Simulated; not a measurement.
# Cr8Zr4, revPBE: a self-consistent calculation at fixed positions

Program: an electronic-structure code (development build), plane waves with its own PAW datasets. The cell matches entry 1525357 of the Crystallography Open Database, at 0.997 times its volume per atom.

## Input

Lengths are in Å, energies in eV and positions fractional. Keys for the starting density, mixing and convergence are left out.

```yaml
crystal:
  lattice:
    - [2.54802, 4.413298, 0.0]
    - [-2.54802, 4.413298, 0.0]
    - [0.0, 0.0, 8.263335]
  atoms:
    - { symbol: Cr, position: [0.829, 0.829, 0.25] }
    - { symbol: Cr, position: [0.171, 0.658, 0.75] }
    - { symbol: Cr, position: [0.342, 0.829, 0.25] }
    - { symbol: Cr, position: [0.171, 0.171, 0.75] }
    - { symbol: Cr, position: [0.829, 0.342, 0.25] }
    - { symbol: Cr, position: [0.658, 0.171, 0.75] }
    - { symbol: Zr, position: [0.3333, 0.3334, 0.057] }
    - { symbol: Zr, position: [0.6666, 0.6667, 0.557] }
    - { symbol: Zr, position: [0.3333, 0.3334, 0.443] }
    - { symbol: Zr, position: [0.6667, 0.6667, 0.943] }
    - { symbol: Cr, position: [0.0, 0.0, 0.0] }
    - { symbol: Cr, position: [0.0, 0.0, 0.5] }
kpoints:
  mp_grid: { grid: [4, 4, 2], shift: [0.0, 0.0, 0.0] }
magnetization:
  spin_polarized: false
scf:
  occupations: { method: gaussian, width: 0.1996 }
  lower_state_search: "off"
hamiltonian:
  pseudopotentials: { kind: paw }
  xc: revpbe
basis:
  ecutwfc: 420
```

## Result

- Free energy: -43802.7352 eV per cell, -3650.2279 eV per atom (its zero depends on the PAW datasets)
- Energy extrapolated to zero smearing: -43802.6378 eV per cell
- Valence electrons: 160
- k-points at the start of the run: 14
- Spin: not polarised

Electrons near each atom are the smooth valence density's integral over a sphere (radii in Å: Cr 1.40, Zr 1.40). The spheres may overlap, only waves up to 11 Å⁻¹ are summed, and the values aren't ionic charges.

| Atom | Electrons |
|---|---|
| Cr 1 | 13.67 |
| Cr 2 | 13.67 |
| Cr 3 | 13.67 |
| Cr 4 | 13.67 |
| Cr 5 | 13.67 |
| Cr 6 | 13.67 |
| Zr 7 | 10.13 |
| Zr 8 | 10.13 |
| Zr 9 | 10.13 |
| Zr 10 | 10.13 |
| Cr 11 | 13.64 |
| Cr 12 | 13.64 |

Long-wave Fourier components of the smooth valence density, as its integral over the cell times exp(-iG·r), in electrons:

| h k l | d, Å | Re | Im |
|---|---|---|---|
| 0 1 0 | 4.413 | 15.4 | 0.01 |
| 1 1 0 | 4.413 | 15.4 | 0.00 |
| 1 0 0 | 4.413 | 15.4 | 0.00 |
| 0 0 2 | 4.132 | -20.4 | 0.00 |
| 0 1 1 | 3.893 | 10.8 | 0.00 |
| 0 1 -1 | 3.893 | -10.8 | 0.00 |
| 1 1 1 | 3.893 | -10.8 | 0.00 |
| 1 1 -1 | 3.893 | 10.7 | 0.00 |
| 1 0 1 | 3.893 | 10.8 | 0.00 |
| 1 0 -1 | 3.893 | -10.7 | 0.00 |
| 0 1 2 | 3.016 | 2.24 | 0.00 |
| 0 1 -2 | 3.016 | 2.24 | 0.00 |
| 1 1 2 | 3.016 | 2.24 | 0.00 |
| 1 1 -2 | 3.016 | 2.24 | 0.00 |

This state isn't known to be the ground state.
